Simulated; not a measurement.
# K2PbAlTe6, r2SCAN: a self-consistent calculation at fixed positions

Program: an electronic-structure code (development build), plane waves with its own PAW datasets. The cell is a known structure type with other elements put in, at an estimated volume. It was generated, and needn't be a real material.

## Input

Lengths are in Å, energies in eV and positions fractional. Keys for the starting density, mixing and convergence are left out.

```yaml
crystal:
  lattice:
    - [0.0, 5.037717, 5.037717]
    - [5.037717, 0.0, 5.037717]
    - [5.037717, 5.037717, 0.0]
  atoms:
    - { symbol: K, position: [0.25, 0.25, 0.25] }
    - { symbol: K, position: [0.75, 0.75, 0.75] }
    - { symbol: Pb, position: [0.5, 0.5, 0.5] }
    - { symbol: Al, position: [0.0, 0.0, 0.0] }
    - { symbol: Te, position: [0.7775, 0.2225, 0.2225] }
    - { symbol: Te, position: [0.2225, 0.7775, 0.2225] }
    - { symbol: Te, position: [0.2225, 0.7775, 0.7775] }
    - { symbol: Te, position: [0.7775, 0.2225, 0.7775] }
    - { symbol: Te, position: [0.2225, 0.2225, 0.7775] }
    - { symbol: Te, position: [0.7775, 0.7775, 0.2225] }
kpoints:
  mp_grid: { grid: [3, 3, 3], shift: [0.0, 0.0, 0.0] }
magnetization:
  spin_polarized: false
scf:
  occupations: { method: fermi_dirac }
  lower_state_search: "off"
hamiltonian:
  pseudopotentials: { kind: paw }
  xc: r2scan
basis:
  ecutwfc: 500
```

## Result

- Free energy: -57508.0478 eV per cell, -5750.8048 eV per atom (its zero depends on the PAW datasets)
- Energy extrapolated to zero smearing: -57507.9292 eV per cell
- Valence electrons: 131
- k-points at the start of the run: 4
- Spin: not polarised

Electrons near each atom are the smooth valence density's integral over a sphere (radii in Å: K 1.40, Pb 1.40, Al 1.40, Te 1.40). The spheres may overlap, only waves up to 11 Å⁻¹ are summed, and the values aren't ionic charges.

| Atom | Electrons |
|---|---|
| K 1 | 7.87 |
| K 2 | 7.87 |
| Pb 3 | 12.23 |
| Al 4 | 4.39 |
| Te 5 | 14.42 |
| Te 6 | 14.42 |
| Te 7 | 14.42 |
| Te 8 | 14.42 |
| Te 9 | 14.42 |
| Te 10 | 14.42 |

Long-wave Fourier components of the smooth valence density, as its integral over the cell times exp(-iG·r), in electrons:

| h k l | d, Å | Re | Im |
|---|---|---|---|
| 0 0 1 | 5.817 | 4.54 | 0.00 |
| 0 1 0 | 5.817 | 4.54 | 0.00 |
| 1 0 0 | 5.817 | 4.54 | 0.00 |
| 1 1 1 | 5.817 | 4.54 | 0.00 |
| 0 1 1 | 5.038 | 25.9 | 0.00 |
| 1 0 1 | 5.038 | 25.9 | 0.00 |
| 1 1 0 | 5.038 | 25.9 | 0.00 |
| 0 1 -1 | 3.562 | 2.14 | 0.00 |
| 1 0 -1 | 3.562 | 2.14 | 0.00 |
| 1 1 2 | 3.562 | 2.14 | 0.00 |
| 1 2 1 | 3.562 | 2.14 | 0.00 |
| 1 -1 0 | 3.562 | 2.14 | 0.00 |
| 2 1 1 | 3.562 | 2.14 | 0.00 |
| 0 1 2 | 3.038 | -9.79 | 0.00 |

This state isn't known to be the ground state.
